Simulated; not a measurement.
# SnSe4Cu2Hg, r2SCAN: a self-consistent calculation at fixed positions

Program: an electronic-structure code (development build), plane waves with its own PAW datasets. The cell is a slab in vacuum. It was generated, and needn't be a real material.

## Input

Lengths are in Å, energies in eV and positions fractional. Keys for the starting density, mixing and convergence are left out.

```yaml
crystal:
  lattice:
    - [5.892741, 0.0, 0.0]
    - [-0.132996, -5.544068, 0.0]
    - [0.0, 0.0, 21.26975292]
  atoms:
    - { symbol: Sn, position: [0.158307, 0.903762, 0.58987141] }
    - { symbol: Se, position: [0.865797, 0.692138, 0.52137238] }
    - { symbol: Se, position: [0.361898, 0.657525, 0.40510767] }
    - { symbol: Se, position: [0.347283, 0.156808, 0.52648055] }
    - { symbol: Se, position: [0.853722, 0.199041, 0.39962853] }
    - { symbol: Cu, position: [0.575817, 0.92314, 0.45733612] }
    - { symbol: Cu, position: [0.101043, 0.391058, 0.45691432] }
    - { symbol: Hg, position: [0.682076, 0.402478, 0.60037148] }
kpoints:
  mp_grid: { grid: [3, 3, 1], shift: [0.0, 0.0, 0.0] }
magnetization:
  spin_polarized: false
scf:
  occupations: { method: fermi_dirac, width: 0.0345 }
  lower_state_search: "off"
hamiltonian:
  pseudopotentials: { kind: paw }
  xc: r2scan
efield:
  axis: 3
  dipole_correction: true
basis:
  ecutwfc: 500
```

## Result

- Free energy: -55038.4654 eV per cell, -6879.8082 eV per atom (its zero depends on the PAW datasets)
- Energy extrapolated to zero smearing: -55038.4484 eV per cell
- Valence electrons: 136
- k-points at the start of the run: 5
- Spin: not polarised

Electrons near each atom are the smooth valence density's integral over a sphere (radii in Å: Sn 1.40, Se 1.40, Cu 1.40, Hg 1.40). The spheres may overlap, only waves up to 11 Å⁻¹ are summed, and the values aren't ionic charges.

| Atom | Electrons |
|---|---|
| Sn 1 | 12.41 |
| Se 2 | 15.10 |
| Se 3 | 14.94 |
| Se 4 | 15.33 |
| Se 5 | 14.93 |
| Cu 6 | 18.59 |
| Cu 7 | 18.71 |
| Hg 8 | 18.53 |

Long-wave Fourier components of the smooth valence density, as its integral over the cell times exp(-iG·r), in electrons:

| h k l | d, Å | Re | Im |
|---|---|---|---|
| 0 0 1 | 21.270 | -121 | -4.57 |
| 0 0 2 | 10.635 | 83.0 | 8.77 |
| 0 0 3 | 7.090 | -36.1 | -12.0 |
| 1 0 0 | 5.891 | -1.53 | 3.07 |
| 1 0 1 | 5.677 | -2.46 | -1.88 |
| 1 0 -1 | 5.677 | 4.77 | -0.94 |
| 0 1 0 | 5.544 | -3.13 | -6.37 |
| 0 1 1 | 5.365 | 1.95 | 3.47 |
| 0 1 -1 | 5.365 | 1.15 | 6.09 |
| 0 0 4 | 5.317 | -3.28 | 13.7 |
| 1 0 2 | 5.153 | 5.47 | -2.35 |
| 1 0 -2 | 5.153 | -5.80 | -2.82 |
| 0 1 2 | 4.916 | 1.92 | 0.66 |
| 0 1 -2 | 4.916 | 2.84 | -2.37 |

This state isn't known to be the ground state.
